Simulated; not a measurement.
# Mo2InO8Rb, a composed functional: a self-consistent calculation at fixed positions

Program: an electronic-structure code (development build), plane waves with its own PAW datasets. The cell is disordered. It was generated, and needn't be a real material.

## Input

Lengths are in Å, energies in eV and positions fractional. Keys for the starting density, mixing and convergence are left out.

```yaml
crystal:
  lattice:
    - [5.628281, 0.452281, -0.024085]
    - [-1.192964, 6.745426, -0.714524]
    - [1.532272, 0.603853, 6.130767]
  atoms:
    - { symbol: Mo, position: [0.746558, 0.876367, 0.542091] }
    - { symbol: Mo, position: [0.681779, 0.14978, 0.988512] }
    - { symbol: In, position: [0.492271, 0.490679, 0.37223] }
    - { symbol: O, position: [0.950131, 0.453308, 0.3837] }
    - { symbol: O, position: [0.179605, 0.739311, 0.407375] }
    - { symbol: Rb, position: [0.026769, 0.692791, 0.96344] }
    - { symbol: O, position: [0.725217, 0.422456, 0.689204] }
    - { symbol: O, position: [0.502275, 0.1318, 0.41824] }
    - { symbol: O, position: [0.403437, 0.248958, 0.729886] }
    - { symbol: O, position: [0.121621, 0.061061, 0.675915] }
    - { symbol: O, position: [0.191908, 0.025791, 0.32935] }
    - { symbol: O, position: [0.081088, 0.344406, 0.622636] }
kpoints:
  mp_grid: { grid: [4, 3, 3], shift: [0.5, 0.5, 0.5] }
magnetization:
  spin_polarized: false
scf:
  occupations: { method: fermi_dirac }
  lower_state_search: "off"
hamiltonian:
  pseudopotentials: { kind: paw }
  xc: { exchange: { b88: 0.2, pbe: 0.8 }, correlation: lda }
basis:
  ecutwfc: 420
```

## Result

- Free energy: -23552.4207 eV per cell, -1962.7017 eV per atom (its zero depends on the PAW datasets)
- Energy extrapolated to zero smearing: -23552.1256 eV per cell
- Valence electrons: 98
- k-points at the start of the run: 18
- Spin: not polarised

Electrons near each atom are the smooth valence density's integral over a sphere (radii in Å: Mo 1.40, In 1.40, O 0.95, Rb 1.40). The spheres may overlap, only waves up to 11 Å⁻¹ are summed, and the values aren't ionic charges.

| Atom | Electrons |
|---|---|
| Mo 1 | 11.92 |
| Mo 2 | 11.91 |
| In 3 | 11.18 |
| O 4 | 5.26 |
| O 5 | 5.29 |
| Rb 6 | 7.46 |
| O 7 | 5.27 |
| O 8 | 5.32 |
| O 9 | 5.24 |
| O 10 | 5.25 |
| O 11 | 5.22 |
| O 12 | 5.24 |

Long-wave Fourier components of the smooth valence density, as its integral over the cell times exp(-iG·r), in electrons:

| h k l | d, Å | Re | Im |
|---|---|---|---|
| 0 1 0 | 6.854 | 2.56 | -11.3 |
| 0 0 1 | 6.154 | -26.1 | 2.75 |
| 1 0 0 | 5.456 | -1.30 | 7.31 |
| 1 0 1 | 4.680 | -3.67 | 11.7 |
| 0 1 -1 | 4.642 | -4.74 | -7.75 |
| 0 1 1 | 4.519 | 12.3 | 0.98 |
| 1 -1 0 | 4.456 | -1.80 | -12.2 |
| 1 1 0 | 4.103 | 1.63 | 13.5 |
| 1 -1 1 | 4.044 | -17.9 | 1.31 |
| 1 1 1 | 3.708 | 6.18 | 1.71 |
| 1 0 -1 | 3.667 | 7.41 | 0.10 |
| 0 2 0 | 3.427 | 5.14 | -1.16 |
| 1 -1 -1 | 3.290 | -13.3 | -6.62 |
| 1 1 -1 | 3.180 | 6.68 | 16.0 |

This state isn't known to be the ground state.
